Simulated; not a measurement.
# LuCd2, PBE: a self-consistent calculation at fixed positions

Program: an electronic-structure code (development build), plane waves with its own PAW datasets. The cell is a known structure type with other elements put in, then strained and with its atoms displaced. It was generated, and needn't be a real material.

## Input

Lengths are in Å, energies in eV and positions fractional. Keys for the starting density, mixing and convergence are left out.

```yaml
crystal:
  lattice:
    - [2.463294, 4.207861, -0.034096]
    - [-2.234924, 4.076012, 0.020911]
    - [-0.040384, -0.005589, 3.396646]
  atoms:
    - { symbol: Lu, position: [0.976961, 0.984668, 0.015032] }
    - { symbol: Cd, position: [0.377279, 0.351108, 0.540614] }
    - { symbol: Cd, position: [0.653845, 0.69498, 0.501026] }
kpoints:
  mp_grid: { grid: [4, 5, 5], shift: [0.0, 0.0, 0.0] }
magnetization:
  spin_polarized: false
scf:
  occupations: { method: fermi_dirac, width: 0.013 }
  lower_state_search: "off"
hamiltonian:
  pseudopotentials: { kind: paw }
  xc: pbe
basis:
  ecutwfc: 420
```

## Result

- Free energy: -31241.5473 eV per cell, -10413.8491 eV per atom (its zero depends on the PAW datasets)
- Energy extrapolated to zero smearing: -31241.5467 eV per cell
- Valence electrons: 65
- k-points at the start of the run: 51
- Spin: not polarised

Electrons near each atom are the smooth valence density's integral over a sphere (radii in Å: Lu 1.40, Cd 1.40). The spheres may overlap, only waves up to 11 Å⁻¹ are summed, and the values aren't ionic charges.

| Atom | Electrons |
|---|---|
| Lu 1 | 22.85 |
| Cd 2 | 19.01 |
| Cd 3 | 18.98 |

Long-wave Fourier components of the smooth valence density, as its integral over the cell times exp(-iG·r), in electrons:

| h k l | d, Å | Re | Im |
|---|---|---|---|
| 1 0 0 | 4.182 | -0.79 | 4.95 |
| 1 1 0 | 4.137 | 7.94 | 7.65 |
| 0 1 0 | 3.987 | 4.93 | 4.06 |
| 0 0 1 | 3.396 | -10.5 | 2.05 |
| 1 0 -1 | 2.665 | 28.9 | 4.20 |
| 1 1 -1 | 2.628 | 26.5 | 3.85 |
| 1 1 1 | 2.622 | 21.2 | 0.06 |
| 0 1 1 | 2.610 | 29.1 | -3.78 |
| 1 0 1 | 2.608 | 32.9 | -3.26 |
| 0 1 -1 | 2.562 | 23.7 | 2.80 |
| 2 1 0 | 2.438 | 34.1 | -1.56 |
| 1 -1 0 | 2.346 | 35.8 | 1.72 |
| 1 2 0 | 2.322 | 33.5 | -3.32 |
| 2 0 0 | 2.091 | 9.49 | 4.36 |

This state isn't known to be the ground state.
